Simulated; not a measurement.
# Ni2TaO3, r2SCAN with spin-orbit coupling: a self-consistent calculation at fixed positions

Program: an electronic-structure code (development build), plane waves with its own PAW datasets. The cell is a known structure type with other elements put in, at an estimated volume. It was generated, and needn't be a real material.

## Input

Lengths are in Å, energies in eV and positions fractional. Keys for the starting density, mixing and convergence are left out.

```yaml
crystal:
  lattice:
    - [2.566718, 4.445686, 0.0]
    - [-2.566718, 4.445686, 0.0]
    - [0.0, 0.0, 3.451877]
  atoms:
    - { symbol: Ni, position: [0.3333, 0.3334, 0.5], spin: 2, spin_axis: [0.5, 0.86603, 0.0] }
    - { symbol: Ni, position: [0.6666, 0.6667, 0.5], spin: 2, spin_axis: [0.5, 0.86603, 0.0] }
    - { symbol: Ta, position: [0.0, 0.0, 0.0] }
    - { symbol: O, position: [0.5, 0.5, 0.0] }
    - { symbol: O, position: [0.5, 0.0, 0.0] }
    - { symbol: O, position: [0.0, 0.5, 0.0] }
kpoints:
  mp_grid: { grid: [4, 4, 5], shift: [0.0, 0.0, 0.0] }
magnetization:
  noncollinear: true
  spin_orbit: true
scf:
  occupations: { method: fermi_dirac }
hamiltonian:
  pseudopotentials: { kind: paw_fr }
  xc: r2scan
basis:
  ecutwfc: 500
```

## Result

- Free energy: -23306.8696 eV per cell, -3884.4783 eV per atom (its zero depends on the PAW datasets)
- Energy extrapolated to zero smearing: -23306.7953 eV per cell
- Valence electrons: 67
- k-points at the start of the run: 50
- Spin: spinor wavefunctions
- Total spin moment of the cell: about (2.2, 3.9, 0.0) μB

Electrons near each atom are the smooth valence density's integral over a sphere (radii in Å: Ni 1.38, Ta 1.40, O 0.95). The spheres may overlap, only waves up to 11 Å⁻¹ are summed, and the values aren't ionic charges. The spin moments are the program's own, under a smooth weight round each atom that overlaps its neighbours', so an atom can show some of a neighbour's spin and they needn't add up to the total.

| Atom | Electrons | Spin moment (x, y, z), μB |
|---|---|---|
| Ni 1 | 17.01 | 0.71, 1.23, 0.00 |
| Ni 2 | 17.01 | 0.71, 1.23, 0.00 |
| Ta 3 | 10.45 | 0.25, 0.43, 0.00 |
| O 4 | 5.55 | 0.16, 0.27, 0.00 |
| O 5 | 5.54 | 0.16, 0.27, 0.00 |
| O 6 | 5.54 | 0.16, 0.27, 0.00 |

Long-wave Fourier components of the smooth valence density, as its integral over the cell times exp(-iG·r), in electrons:

| h k l | d, Å | Re | Im |
|---|---|---|---|
| 1 1 0 | 4.446 | -11.8 | 0.00 |
| 0 1 0 | 4.446 | -11.8 | 0.00 |
| 1 0 0 | 4.446 | -11.8 | 0.00 |
| 0 0 1 | 3.452 | -6.97 | 0.00 |
| 1 1 1 | 2.727 | 14.3 | 0.00 |
| 1 1 -1 | 2.727 | 14.3 | 0.00 |
| 0 1 1 | 2.727 | 14.3 | 0.00 |
| 0 1 -1 | 2.727 | 14.3 | 0.00 |
| 1 0 1 | 2.727 | 14.3 | 0.00 |
| 1 0 -1 | 2.727 | 14.3 | 0.00 |
| 1 2 0 | 2.567 | 26.3 | -0.01 |
| 2 1 0 | 2.567 | 26.3 | 0.01 |
| 1 -1 0 | 2.567 | 26.3 | 0.02 |
| 2 2 0 | 2.223 | 3.26 | 0.00 |

A later search on this cell and these settings reached a state 26 meV per atom lower, so the state above isn't the ground state.
